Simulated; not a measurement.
# ZrK2Br6, PBE0: a self-consistent calculation at fixed positions

Program: an electronic-structure code (development build), plane waves with its own PAW datasets. The cell is a known structure type with other elements put in, then strained and with its atoms displaced. It was generated, and needn't be a real material.

## Input

Lengths are in Å, energies in eV and positions fractional. Keys for the starting density, mixing and convergence are left out.

```yaml
crystal:
  lattice:
    - [0.032149, 5.210974, 5.267208]
    - [5.534258, -0.184784, 5.484141]
    - [5.540027, 5.433675, -0.190552]
  atoms:
    - { symbol: Zr, position: [0.004946, 0.004761, 0.003859] }
    - { symbol: K, position: [0.24589, 0.254926, 0.261806] }
    - { symbol: K, position: [0.773981, 0.74435, 0.735025] }
    - { symbol: Br, position: [0.740801, 0.226122, 0.258068] }
    - { symbol: Br, position: [0.265237, 0.750307, 0.222521] }
    - { symbol: Br, position: [0.264202, 0.75202, 0.746288] }
    - { symbol: Br, position: [0.743942, 0.231815, 0.765884] }
    - { symbol: Br, position: [0.237141, 0.244857, 0.740504] }
    - { symbol: Br, position: [0.758343, 0.798941, 0.213972] }
kpoints:
  mp_grid: { grid: [2, 2, 2], shift: [0, 0, 0] }
magnetization:
  spin_polarized: false
scf:
  occupations: { method: gaussian, width: 0.012 }
hamiltonian:
  pseudopotentials: { kind: paw }
  xc: pbe0
total_charge: 1
basis:
  ecutwfc: 420
```

## Result

The hybrid ran on the mesh above. Its free energy and density were then corrected to a 3×3×3 mesh, by adding the change that a PBE run showed between the two meshes.

- Free energy: -23989.0582 eV per cell, -2665.4509 eV per atom (its zero depends on the PAW datasets)
- Valence electrons: 71
- k-points at the start of the run: 8
- Spin: not polarised

Electrons near each atom are the smooth valence density's integral over a sphere (radii in Å: Zr 1.40, K 1.40, Br 1.40). The spheres may overlap, only waves up to 11 Å⁻¹ are summed, and the values aren't ionic charges.

| Atom | Electrons |
|---|---|
| Zr 1 | 9.80 |
| K 2 | 7.76 |
| K 3 | 7.76 |
| Br 4 | 6.06 |
| Br 5 | 6.04 |
| Br 6 | 5.98 |
| Br 7 | 5.98 |
| Br 8 | 6.05 |
| Br 9 | 6.12 |

Long-wave Fourier components of the smooth valence density, as its integral over the cell times exp(-iG·r), in electrons:

| h k l | d, Å | Re | Im |
|---|---|---|---|
| 0 0 1 | 6.475 | 10.6 | -0.04 |
| 0 1 0 | 6.466 | 12.8 | -0.44 |
| 1 1 1 | 6.176 | 13.2 | -0.74 |
| 1 0 0 | 6.128 | 10.0 | -0.33 |
| 0 1 1 | 5.521 | 5.58 | -0.21 |
| 1 1 0 | 5.459 | 5.83 | 2.47 |
| 1 0 1 | 5.403 | 5.59 | 1.54 |
| 0 1 -1 | 3.993 | 12.0 | 2.72 |
| 1 2 1 | 3.892 | 11.8 | -0.40 |
| 1 1 2 | 3.876 | 11.1 | -1.01 |
| 1 0 -1 | 3.872 | 10.9 | -0.34 |
| 1 -1 0 | 3.848 | 10.9 | 1.84 |
| 2 1 1 | 3.704 | 10.9 | -2.50 |
| 1 2 0 | 3.365 | 6.33 | 0.49 |

This state isn't known to be the ground state.
